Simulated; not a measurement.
# Si8Os6Sc2, r2SCAN: a self-consistent calculation at fixed positions

Program: an electronic-structure code (development build), plane waves with its own PAW datasets. The cell is a known structure type with other elements put in, at an estimated volume. It was generated, and needn't be a real material.

## Input

Lengths are in Å, energies in eV and positions fractional. Keys for the starting density, mixing and convergence are left out.

```yaml
crystal:
  lattice:
    - [3.303011, 0.0, 0.0]
    - [1.651505, -6.60367, 0.0]
    - [0.0, 0.0, -10.992869]
  atoms:
    - { symbol: Si, position: [0.646, 0.708, 0.75] }
    - { symbol: Si, position: [0.354, 0.292, 0.25] }
    - { symbol: Os, position: [0.2014, 0.5972, 0.3918] }
    - { symbol: Os, position: [0.7986, 0.4028, 0.8918] }
    - { symbol: Os, position: [0.7986, 0.4028, 0.6082] }
    - { symbol: Os, position: [0.2014, 0.5972, 0.1082] }
    - { symbol: Si, position: [0.368, 0.264, 0.75] }
    - { symbol: Si, position: [0.632, 0.736, 0.25] }
    - { symbol: Sc, position: [0.5, 0.0, 0.0] }
    - { symbol: Sc, position: [0.5, 0.0, 0.5] }
    - { symbol: Si, position: [0.153, 0.694, 0.892] }
    - { symbol: Si, position: [0.847, 0.306, 0.392] }
    - { symbol: Si, position: [0.847, 0.306, 0.108] }
    - { symbol: Si, position: [0.153, 0.694, 0.608] }
    - { symbol: Os, position: [0.0106, 0.9788, 0.75] }
    - { symbol: Os, position: [0.9894, 0.0212, 0.25] }
kpoints:
  mp_grid: { grid: [6, 3, 2], shift: [0.5, 0.5, 0.5] }
magnetization:
  spin_polarized: false
scf:
  occupations: { method: gaussian, width: 0.0171 }
  lower_state_search: "off"
hamiltonian:
  pseudopotentials: { kind: paw }
  xc: r2scan
basis:
  ecutwfc: 500
```

## Result

- Free energy: -77781.3717 eV per cell, -4861.3357 eV per atom (its zero depends on the PAW datasets)
- Energy extrapolated to zero smearing: -77781.3695 eV per cell
- Valence electrons: 150
- k-points at the start of the run: 9
- Spin: not polarised

Electrons near each atom are the smooth valence density's integral over a sphere (radii in Å: Si 1.40, Os 1.40, Sc 1.40). The spheres may overlap, only waves up to 11 Å⁻¹ are summed, and the values aren't ionic charges.

| Atom | Electrons |
|---|---|
| Si 1 | 4.48 |
| Si 2 | 4.48 |
| Os 3 | 15.05 |
| Os 4 | 15.05 |
| Os 5 | 15.05 |
| Os 6 | 15.05 |
| Si 7 | 4.02 |
| Si 8 | 4.02 |
| Sc 9 | 9.43 |
| Sc 10 | 9.43 |
| Si 11 | 4.14 |
| Si 12 | 4.14 |
| Si 13 | 4.14 |
| Si 14 | 4.14 |
| Os 15 | 15.17 |
| Os 16 | 15.17 |

Long-wave Fourier components of the smooth valence density, as its integral over the cell times exp(-iG·r), in electrons:

| h k l | d, Å | Re | Im |
|---|---|---|---|
| 0 1 0 | 6.604 | -5.60 | 0.00 |
| 0 1 1 | 5.661 | 9.50 | 0.00 |
| 0 1 -1 | 5.661 | -9.50 | 0.00 |
| 0 0 2 | 5.496 | -6.21 | 0.00 |
| 0 1 2 | 4.225 | -15.0 | 0.00 |
| 0 1 -2 | 4.225 | -15.0 | 0.00 |
| 0 2 0 | 3.302 | 37.3 | 0.00 |
| 1 0 0 | 3.204 | 17.7 | 0.00 |
| 1 1 0 | 3.204 | 17.7 | 0.00 |
| 0 1 3 | 3.204 | 18.2 | 0.00 |
| 0 1 -3 | 3.204 | -18.2 | 0.00 |
| 0 2 1 | 3.162 | -25.1 | 0.00 |
| 0 2 -1 | 3.162 | 25.1 | 0.00 |
| 1 0 1 | 3.076 | -19.0 | 0.00 |

This state isn't known to be the ground state.
